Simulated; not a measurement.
# AgNMn3, r2SCAN +U with spin-orbit coupling: a self-consistent calculation at fixed positions

Program: an electronic-structure code (development build), plane waves with its own PAW datasets. The cell is strained, with displaced atoms. It was generated, and needn't be a real material.

## Input

Lengths are in Å, energies in eV and positions fractional. Keys for the starting density, mixing and convergence are left out.

```yaml
crystal:
  lattice:
    - [4.045547, -0.075477, -0.019846]
    - [-0.075477, 4.009407, 0.011815]
    - [-0.019846, 0.011815, 3.987812]
  atoms:
    - { symbol: Ag, position: [0.004928, 0.994572, 0.005779] }
    - { symbol: "N", position: [0.52211, 0.491826, 0.505615] }
    - { symbol: Mn, position: [0.001217, 0.49218, 0.489492] }
    - { symbol: Mn, position: [0.486288, 0.005488, 0.503908] }
    - { symbol: Mn, position: [0.498724, 0.509401, 0.002762] }
kpoints:
  mp_grid: { grid: [5, 5, 5], shift: [0.0, 0.5, 0.0] }
magnetization:
  noncollinear: true
  spin_orbit: true
scf:
  occupations: { method: fermi_dirac }
hamiltonian:
  pseudopotentials: { kind: paw_fr }
  xc: r2scan
  hubbard:
    projectors: all-electron-ortho-atomic
    sites: [{ species: Ag, l: d, u_eff: 5.28 }]
basis:
  ecutwfc: 500
```

## Result

- Free energy: -19686.0394 eV per cell, -3937.2079 eV per atom (its zero depends on the PAW datasets)
- Energy extrapolated to zero smearing: -19685.9029 eV per cell
- Valence electrons: 69
- k-points at the start of the run: 63
- Spin: spinor wavefunctions, with every site's spin moment under 0.01 μB

Electrons near each atom are the smooth valence density's integral over a sphere (radii in Å: Ag 1.40, N 1.02, Mn 1.40). The spheres may overlap, only waves up to 11 Å⁻¹ are summed, and the values aren't ionic charges.

| Atom | Electrons |
|---|---|
| Ag 1 | 18.26 |
| N 2 | 5.05 |
| Mn 3 | 14.63 |
| Mn 4 | 14.64 |
| Mn 5 | 14.66 |

Eigenvalues of the Hubbard occupation matrices (spin and orbital together):

- Ag 1 4d: 0.98 0.98 0.98 0.98 0.98 0.98 0.99 0.99 0.99 0.99

Long-wave Fourier components of the smooth valence density, as the integral over the cell of the density times exp(-iG·r), in electrons:

| h k l | d, Å | Re | Im |
|---|---|---|---|
| 1 0 0 | 4.043 | -0.87 | -1.15 |
| 0 1 0 | 4.007 | -0.92 | 0.01 |
| 0 0 1 | 3.988 | -0.92 | -1.12 |
| 1 -1 0 | 2.901 | 5.38 | -1.41 |
| 1 0 -1 | 2.853 | 5.26 | 1.33 |
| 0 1 1 | 2.835 | 5.25 | 2.55 |
| 1 0 1 | 2.825 | 5.18 | -1.25 |
| 0 1 -1 | 2.819 | 5.21 | 1.49 |
| 1 1 0 | 2.794 | 5.19 | -1.68 |
| 1 -1 -1 | 2.358 | 33.5 | 1.06 |
| 1 -1 1 | 2.334 | 33.3 | 0.93 |
| 1 1 -1 | 2.291 | 32.7 | 0.68 |
| 1 1 1 | 2.285 | 32.6 | 0.55 |
| 2 0 0 | 2.022 | 33.1 | 0.19 |

A later search on this cell and these settings reached a state 932 meV per atom lower, so the state above isn't the ground state.
